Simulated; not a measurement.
# Mo2Al2Si2, PBE with spin-orbit coupling: a self-consistent calculation at fixed positions

Program: an electronic-structure code (development build), plane waves with its own PAW datasets. The cell is a known structure type with other elements put in, at an estimated volume. It was generated, and needn't be a real material.

## Input

Lengths are in Å, energies in eV and positions fractional. Keys for the starting density, mixing and convergence are left out.

```yaml
crystal:
  lattice:
    - [3.454693, 0.0, 0.0]
    - [1.727347, -7.517984, 0.0]
    - [0.0, 0.0, -3.34129]
  atoms:
    - { symbol: Mo, position: [0.41052, 0.17896, 0.75] }
    - { symbol: Mo, position: [0.58948, 0.82104, 0.25] }
    - { symbol: Al, position: [0.19849, 0.60302, 0.75] }
    - { symbol: Al, position: [0.80151, 0.39698, 0.25] }
    - { symbol: Si, position: [0.9662, 0.0676, 0.25] }
    - { symbol: Si, position: [0.0338, 0.9324, 0.75] }
kpoints:
  mp_grid: { grid: [5, 3, 5], shift: [0.5, 0.5, 0.5] }
magnetization:
  noncollinear: true
  spin_orbit: true
scf:
  occupations: { method: fermi_dirac }
hamiltonian:
  pseudopotentials: { kind: paw_fr }
  xc: pbe
basis:
  ecutwfc: 420
```

## Result

- Free energy: -12258.9529 eV per cell, -2043.1588 eV per atom (its zero depends on the PAW datasets)
- Energy extrapolated to zero smearing: -12258.8880 eV per cell
- Valence electrons: 42
- k-points at the start of the run: 24
- Spin: spinor wavefunctions, with every site's spin moment under 0.01 μB

Electrons near each atom are the smooth valence density's integral over a sphere (radii in Å: Mo 1.40, Al 1.40, Si 1.40). The spheres may overlap, only waves up to 11 Å⁻¹ are summed, and the values aren't ionic charges.

| Atom | Electrons |
|---|---|
| Mo 1 | 12.93 |
| Mo 2 | 12.93 |
| Al 3 | 2.14 |
| Al 4 | 2.14 |
| Si 5 | 4.91 |
| Si 6 | 4.91 |

Long-wave Fourier components of the smooth valence density, as its integral over the cell times exp(-iG·r), in electrons:

| h k l | d, Å | Re | Im |
|---|---|---|---|
| 0 1 0 | 7.518 | 13.2 | 0.00 |
| 0 2 0 | 3.759 | -8.81 | 0.00 |
| 1 0 0 | 3.367 | -11.2 | 0.00 |
| 1 1 0 | 3.367 | -11.2 | 0.00 |
| 0 1 1 | 3.053 | 12.6 | 0.00 |
| 0 1 -1 | 3.053 | -12.6 | 0.00 |
| 1 2 0 | 2.844 | 2.68 | 0.00 |
| 1 -1 0 | 2.844 | 2.68 | 0.00 |
| 0 3 0 | 2.506 | -11.5 | 0.00 |
| 0 2 1 | 2.497 | 9.09 | 0.00 |
| 0 2 -1 | 2.497 | -9.09 | 0.00 |
| 1 1 1 | 2.372 | -6.36 | 0.00 |
| 1 1 -1 | 2.372 | 6.36 | 0.00 |
| 1 0 1 | 2.372 | 6.36 | 0.00 |

This state isn't known to be the ground state.
